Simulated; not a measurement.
# Li3BrBi2, PBE: a self-consistent calculation at fixed positions

Program: an electronic-structure code (development build), plane waves with its own PAW datasets. The cell is disordered. It was generated, and needn't be a real material.

## Input

Lengths are in Å, energies in eV and positions fractional. Keys for the starting density, mixing and convergence are left out.

```yaml
crystal:
  lattice:
    - [4.656145, 0.614987, -0.839052]
    - [-0.348761, 5.467527, 0.085466]
    - [3.293681, 0.170357, 5.118767]
  atoms:
    - { symbol: Li, position: [0.346994, 0.529063, 0.431383] }
    - { symbol: Li, position: [0.740013, 0.811234, 0.745113] }
    - { symbol: Li, position: [0.001177, 0.607381, 0.120417] }
    - { symbol: Br, position: [0.783793, 0.325409, 0.583968] }
    - { symbol: Bi, position: [0.182219, 0.135973, 0.813367] }
    - { symbol: Bi, position: [0.318676, 0.029383, 0.262948] }
kpoints:
  mp_grid: { grid: [4, 4, 3], shift: [0.5, 0.0, 0.0] }
magnetization:
  spin_polarized: false
scf:
  occupations: { method: fermi_dirac, width: 0.0709 }
  lower_state_search: "off"
hamiltonian:
  pseudopotentials: { kind: paw }
  xc: pbe
total_charge: -2
basis:
  ecutwfc: 420
```

## Result

- Free energy: -28177.4145 eV per cell, -4696.2357 eV per atom (its zero depends on the PAW datasets)
- Energy extrapolated to zero smearing: -28177.4020 eV per cell
- Valence electrons: 48
- k-points at the start of the run: 24
- Spin: not polarised

Electrons near each atom are the smooth valence density's integral over a sphere (radii in Å: Li 1.40, Br 1.40, Bi 1.40). The spheres may overlap, only waves up to 11 Å⁻¹ are summed, and the values aren't ionic charges.

| Atom | Electrons |
|---|---|
| Li 1 | 2.72 |
| Li 2 | 2.66 |
| Li 3 | 2.56 |
| Br 4 | 6.30 |
| Bi 5 | 13.10 |
| Bi 6 | 13.04 |

Long-wave Fourier components of the smooth valence density, as its integral over the cell times exp(-iG·r), in electrons:

| h k l | d, Å | Re | Im |
|---|---|---|---|
| 0 0 1 | 5.622 | -1.38 | 1.53 |
| 0 1 0 | 5.467 | 14.2 | -11.8 |
| 1 0 0 | 4.396 | 1.69 | -14.9 |
| 1 0 1 | 4.372 | -1.89 | 2.73 |
| 0 1 -1 | 3.958 | -2.10 | 2.91 |
| 0 1 1 | 3.882 | 10.2 | -1.02 |
| 1 1 0 | 3.543 | -8.34 | -15.1 |
| 1 1 1 | 3.503 | -3.58 | 0.73 |
| 1 -1 1 | 3.333 | -2.18 | 8.76 |
| 1 -1 0 | 3.320 | 4.02 | -10.5 |
| 1 0 -1 | 2.956 | 7.50 | -8.81 |
| 1 0 2 | 2.934 | 10.6 | 9.26 |
| 0 0 2 | 2.811 | -11.7 | 3.83 |
| 0 2 0 | 2.734 | 4.97 | -8.52 |

This state isn't known to be the ground state.
